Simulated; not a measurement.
# Co2, r2SCAN: a self-consistent calculation at fixed positions

Program: an electronic-structure code (development build), plane waves with its own PAW datasets. The cell is a known structure type with other elements put in, then strained and with its atoms displaced. It was generated, and needn't be a real material.

## Input

Lengths are in Å, energies in eV and positions fractional. Keys for the starting density, mixing and convergence are left out.

```yaml
crystal:
  lattice:
    - [1.313437, 2.336743, 0.010819]
    - [-1.306432, 2.332698, 0.023209]
    - [-0.019996, 0.031707, 4.336053]
  atoms:
    - { symbol: Co, position: [0.306229, 0.459479, 0.215363] }
    - { symbol: Co, position: [0.563122, 0.779984, 0.706963] }
kpoints:
  mp_grid: { grid: [8, 8, 4], shift: [0.5, 0.0, 0.5] }
magnetization:
  spin_polarized: false
scf:
  occupations: { method: fermi_dirac }
  lower_state_search: "off"
hamiltonian:
  pseudopotentials: { kind: paw }
  xc: r2scan
basis:
  ecutwfc: 500
```

## Result

- Free energy: -10260.9906 eV per cell, -5130.4953 eV per atom (its zero depends on the PAW datasets)
- Energy extrapolated to zero smearing: -10260.8727 eV per cell
- Valence electrons: 34
- k-points at the start of the run: 128
- Spin: not polarised

Electrons near each atom are the smooth valence density's integral over a sphere (radii in Å: Co 1.39). The spheres may overlap, only waves up to 11 Å⁻¹ are summed, and the values aren't ionic charges.

| Atom | Electrons |
|---|---|
| Co 1 | 16.51 |
| Co 2 | 16.51 |

Long-wave Fourier components of the smooth valence density, as its integral over the cell times exp(-iG·r), in electrons:

| h k l | d, Å | Re | Im |
|---|---|---|---|
| 0 0 1 | 4.336 | -0.75 | -0.19 |
| 1 1 0 | 2.334 | -4.87 | 1.73 |
| 1 0 0 | 2.288 | -13.5 | -5.85 |
| 0 1 0 | 2.282 | -8.26 | 7.73 |
| 0 0 2 | 2.168 | -18.0 | -9.53 |
| 1 1 1 | 2.068 | 19.1 | -1.87 |
| 1 1 -1 | 2.043 | -15.6 | 10.3 |
| 0 1 1 | 2.032 | -14.0 | 7.81 |
| 1 0 -1 | 2.024 | 14.1 | 2.36 |
| 1 0 1 | 2.022 | -10.7 | -8.24 |
| 0 1 -1 | 2.006 | 8.93 | -13.8 |
| 1 1 2 | 1.600 | 2.90 | 0.43 |
| 0 1 2 | 1.584 | 8.47 | -2.29 |
| 1 1 -2 | 1.577 | 2.99 | -3.27 |

This state isn't known to be the ground state.
